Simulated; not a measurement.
# TeGe, a composed functional: a self-consistent calculation at fixed positions

Program: an electronic-structure code (development build), plane waves with its own PAW datasets. The cell matches entry 4031683 of the Crystallography Open Database, at 0.966 times its volume per atom.

## Input

Lengths are in Å, energies in eV and positions fractional. Keys for the starting density, mixing and convergence are left out.

```yaml
crystal:
  lattice:
    - [0.0, 2.97547055, 2.97547055]
    - [2.97547055, 0.0, 2.97547055]
    - [2.97547055, 2.97547055, 0.0]
  atoms:
    - { symbol: Te, position: [0.5, 0.5, 0.5] }
    - { symbol: Ge, position: [0.0, 0.0, 0.0] }
kpoints:
  mp_grid: { grid: [5, 5, 5], shift: [0.0, 0.0, 0.0] }
magnetization:
  spin_polarized: false
scf:
  occupations: { method: fermi_dirac }
  lower_state_search: "off"
hamiltonian:
  pseudopotentials: { kind: paw }
  xc: { exchange: { slater: 0.49, b88: 0.51 }, correlation: pbe }
basis:
  ecutwfc: 420
```

## Result

- Free energy: -11130.9370 eV per cell, -5565.4685 eV per atom (its zero depends on the PAW datasets)
- Energy extrapolated to zero smearing: -11130.9335 eV per cell
- Valence electrons: 30
- k-points at the start of the run: 10
- Spin: not polarised

Electrons near each atom are the smooth valence density's integral over a sphere (radii in Å: Te 1.40, Ge 1.40). The spheres may overlap, only waves up to 11 Å⁻¹ are summed, and the values aren't ionic charges.

| Atom | Electrons |
|---|---|
| Te 1 | 14.04 |
| Ge 2 | 12.66 |

Long-wave Fourier components of the smooth valence density, as its integral over the cell times exp(-iG·r), in electrons:

| h k l | d, Å | Re | Im |
|---|---|---|---|
| 0 0 1 | 3.436 | -0.15 | 0.00 |
| 0 1 0 | 3.436 | -0.15 | 0.00 |
| 1 0 0 | 3.436 | -0.15 | 0.00 |
| 1 1 1 | 3.436 | -0.15 | 0.00 |
| 0 1 1 | 2.975 | 18.8 | 0.00 |
| 1 0 1 | 2.975 | 18.8 | 0.00 |
| 1 1 0 | 2.975 | 18.8 | 0.00 |
| 0 1 -1 | 2.104 | 14.0 | 0.00 |
| 1 0 -1 | 2.104 | 14.0 | 0.00 |
| 1 1 2 | 2.104 | 14.0 | 0.00 |
| 1 2 1 | 2.104 | 14.0 | 0.00 |
| 1 -1 0 | 2.104 | 14.0 | 0.00 |
| 2 1 1 | 2.104 | 14.0 | 0.00 |
| 0 1 2 | 1.794 | 1.55 | 0.00 |

This state isn't known to be the ground state.
